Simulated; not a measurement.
# NBrH4, a composed functional: a self-consistent calculation at fixed positions

Program: an electronic-structure code (development build), plane waves with its own PAW datasets. The cell matches entry 1008127 of the Crystallography Open Database, at 0.999 times its volume per atom.

## Input

Lengths are in Å, energies in eV and positions fractional. Keys for the starting density, mixing and convergence are left out.

```yaml
crystal:
  lattice:
    - [3.998119, 0.0, 0.0]
    - [0.0, 3.998119, 0.0]
    - [0.0, 0.0, 3.998119]
  atoms:
    - { symbol: "N", position: [0.0, 0.0, 0.0] }
    - { symbol: Br, position: [0.5, 0.5, 0.5] }
    - { symbol: H, position: [0.148, 0.148, 0.148] }
    - { symbol: H, position: [0.148, 0.852, 0.852] }
    - { symbol: H, position: [0.852, 0.852, 0.148] }
    - { symbol: H, position: [0.852, 0.148, 0.852] }
kpoints:
  mp_grid: { grid: [3, 3, 3], shift: [0, 0, 0] }
magnetization:
  spin_polarized: false
scf:
  occupations: { method: fermi_dirac }
hamiltonian:
  pseudopotentials: { kind: paw }
  xc:
    exchange: pbe
    correlation: pbe
    exx: { coeff: 0.394, omega: 0.3 }
basis:
  ecutwfc: 420
```

## Result

The hybrid ran on the mesh above. Its free energy and density were then corrected to a 5×5×5 mesh, by adding the change that a PBE run showed between the two meshes.

- Free energy: -3236.9686 eV per cell, -539.4948 eV per atom (its zero depends on the PAW datasets)
- Valence electrons: 16
- k-points at the start of the run: 4
- Spin: not polarised

Electrons near each atom are the smooth valence density's integral over a sphere (radii in Å: N 1.02, Br 1.40, H 0.66). The spheres may overlap, only waves up to 11 Å⁻¹ are summed, and the values aren't ionic charges.

| Atom | Electrons |
|---|---|
| N 1 | 5.69 |
| Br 2 | 6.14 |
| H 3 | 0.93 |
| H 4 | 0.93 |
| H 5 | 0.93 |
| H 6 | 0.93 |

Long-wave Fourier components of the smooth valence density, as its integral over the cell times exp(-iG·r), in electrons:

| h k l | d, Å | Re | Im |
|---|---|---|---|
| 0 0 1 | 3.998 | 1.24 | 0.00 |
| 0 1 0 | 3.998 | 1.24 | 0.00 |
| 1 0 0 | 3.998 | 1.24 | 0.00 |
| 0 1 1 | 2.827 | 6.62 | 0.00 |
| 0 1 -1 | 2.827 | 6.62 | 0.00 |
| 1 0 1 | 2.827 | 6.62 | 0.00 |
| 1 0 -1 | 2.827 | 6.62 | 0.00 |
| 1 1 0 | 2.827 | 6.62 | 0.00 |
| 1 -1 0 | 2.827 | 6.62 | 0.00 |
| 1 1 1 | 2.308 | 1.68 | 0.82 |
| 1 1 -1 | 2.308 | 1.68 | -0.82 |
| 1 -1 1 | 2.308 | 1.68 | -0.82 |
| 1 -1 -1 | 2.308 | 1.68 | 0.82 |
| 0 0 2 | 1.999 | 2.58 | 0.00 |

This state isn't known to be the ground state.
